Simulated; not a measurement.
# H2B6Br, PBE: a self-consistent calculation at fixed positions

Program: an electronic-structure code (development build), plane waves with its own PAW datasets. The cell is disordered. It was generated, and needn't be a real material.

## Input

Lengths are in Å, energies in eV and positions fractional. Keys for the starting density, mixing and convergence are left out.

```yaml
crystal:
  lattice:
    - [3.805257, 0.233624, 0.107521]
    - [-0.189097, 4.30771, -0.05679]
    - [-0.326088, -0.019638, 4.535359]
  atoms:
    - { symbol: H, position: [0.161174, 0.655252, 0.237512] }
    - { symbol: H, position: [0.709868, 0.293097, 0.785162] }
    - { symbol: B, position: [0.439739, 0.569302, 0.528213] }
    - { symbol: B, position: [0.937413, 0.390141, 0.451991] }
    - { symbol: B, position: [0.278544, 0.019009, 0.373366] }
    - { symbol: B, position: [0.776187, 0.845038, 0.29335] }
    - { symbol: B, position: [0.442095, 0.826522, 0.919762] }
    - { symbol: B, position: [0.933395, 0.779926, 0.734593] }
    - { symbol: Br, position: [0.200698, 0.32863, 0.934956] }
kpoints:
  mp_grid: { grid: [5, 4, 4], shift: [0.5, 0.5, 0.5] }
magnetization:
  spin_polarized: false
scf:
  occupations: { method: fermi_dirac }
  lower_state_search: "off"
hamiltonian:
  pseudopotentials: { kind: paw }
  xc: pbe
basis:
  ecutwfc: 420
```

## Result

- Free energy: -3734.7539 eV per cell, -414.9727 eV per atom (its zero depends on the PAW datasets)
- Energy extrapolated to zero smearing: -3734.7181 eV per cell
- Valence electrons: 27
- k-points at the start of the run: 40
- Spin: not polarised

Electrons near each atom are the smooth valence density's integral over a sphere (radii in Å: H 0.66, B 1.15, Br 1.40). The spheres may overlap, only waves up to 11 Å⁻¹ are summed, and the values aren't ionic charges.

| Atom | Electrons |
|---|---|
| H 1 | 0.64 |
| H 2 | 0.57 |
| B 3 | 2.67 |
| B 4 | 2.62 |
| B 5 | 2.56 |
| B 6 | 2.63 |
| B 7 | 2.61 |
| B 8 | 2.58 |
| Br 9 | 6.41 |

Long-wave Fourier components of the smooth valence density, as its integral over the cell times exp(-iG·r), in electrons:

| h k l | d, Å | Re | Im |
|---|---|---|---|
| 0 0 1 | 4.542 | 0.05 | 1.14 |
| 0 1 0 | 4.311 | -1.66 | 0.72 |
| 1 0 0 | 3.810 | 1.31 | -3.45 |
| 0 1 -1 | 3.148 | -0.57 | -0.04 |
| 0 1 1 | 3.106 | 1.10 | -2.85 |
| 1 0 -1 | 2.983 | -0.42 | -2.04 |
| 1 1 0 | 2.878 | -2.66 | -0.42 |
| 1 0 1 | 2.858 | -0.13 | -2.17 |
| 1 -1 0 | 2.832 | 1.09 | 1.81 |
| 1 1 -1 | 2.479 | -1.36 | 0.20 |
| 1 -1 -1 | 2.429 | 0.51 | 0.94 |
| 1 1 1 | 2.387 | -1.68 | 1.02 |
| 1 -1 1 | 2.378 | 0.28 | 1.47 |
| 0 0 2 | 2.271 | 0.37 | 2.73 |

This state isn't known to be the ground state.
